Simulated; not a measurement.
# Ba2CuBrO2, r2SCAN0: a self-consistent calculation at fixed positions

Program: an electronic-structure code (development build), plane waves with its own PAW datasets. The cell is strained, with displaced atoms. It was generated, and needn't be a real material.

## Input

Lengths are in Å, energies in eV and positions fractional. Keys for the starting density, mixing and convergence are left out.

```yaml
crystal:
  lattice:
    - [4.37252, 0.165895, 0.030085]
    - [-2.042591, 3.640929, -0.005021]
    - [-2.06946, 1.18485, 9.844916]
  atoms:
    - { symbol: Ba, position: [0.769475, 0.252753, 0.240496], spin: 0.0 }
    - { symbol: Ba, position: [0.281009, 0.761725, 0.751179], spin: 0.0 }
    - { symbol: Cu, position: [0.523889, 0.500102, 0.502178], spin: 1.0 }
    - { symbol: Br, position: [0.0177, 0.000792, 0.001288], spin: 0.0 }
    - { symbol: O, position: [0.425694, 0.567331, 0.31289], spin: 0.0 }
    - { symbol: O, position: [0.528695, 0.42991, 0.687853], spin: 0.0 }
kpoints:
  mp_grid: { grid: [3, 3, 1], shift: [0, 0, 0] }
magnetization:
  spin_polarized: true
scf:
  occupations: { method: fermi_dirac }
hamiltonian:
  pseudopotentials: { kind: paw }
  xc: r2scan0
basis:
  ecutwfc: 500
```

## Result

The hybrid ran on the mesh above. Its free energy and density were then corrected to a 5×5×2 mesh, by adding the change that an r2SCAN run showed between the two meshes.

- Free energy: -22495.1317 eV per cell, -3749.1886 eV per atom (its zero depends on the PAW datasets)
- Valence electrons: 58
- k-points at the start of the run: 5
- Spin: collinear, with every site's spin moment under 0.01 μB

Electrons near each atom are the smooth valence density's integral over a sphere (radii in Å: Ba 1.40, Cu 1.40, Br 1.40, O 0.95). The spheres may overlap, only waves up to 11 Å⁻¹ are summed, and the values aren't ionic charges.

| Atom | Electrons |
|---|---|
| Ba 1 | 7.36 |
| Ba 2 | 7.41 |
| Cu 3 | 18.96 |
| Br 4 | 6.15 |
| O 5 | 5.68 |
| O 6 | 5.73 |

Long-wave Fourier components of the smooth valence density, as its integral over the cell times exp(-iG·r), in electrons:

| h k l | d, Å | Re | Im |
|---|---|---|---|
| 0 0 1 | 9.856 | -15.9 | 0.22 |
| 0 0 2 | 4.928 | 1.48 | -1.16 |
| 1 0 0 | 3.868 | -21.9 | 0.53 |
| 1 0 -1 | 3.752 | 17.1 | 0.16 |
| 0 1 0 | 3.685 | -21.0 | -0.09 |
| 1 -1 -1 | 3.611 | -21.2 | 0.51 |
| 0 1 1 | 3.608 | 17.9 | -0.05 |
| 1 -1 0 | 3.544 | 17.5 | -0.75 |
| 1 0 1 | 3.466 | 28.2 | -3.98 |
| 0 1 -1 | 3.314 | 26.4 | -0.37 |
| 0 0 3 | 3.285 | -3.52 | 0.40 |
| 1 -1 -2 | 3.256 | 25.8 | -3.45 |
| 1 0 -2 | 3.231 | -7.59 | 2.25 |
| 0 1 2 | 3.153 | -9.09 | 0.36 |

This state isn't known to be the ground state.
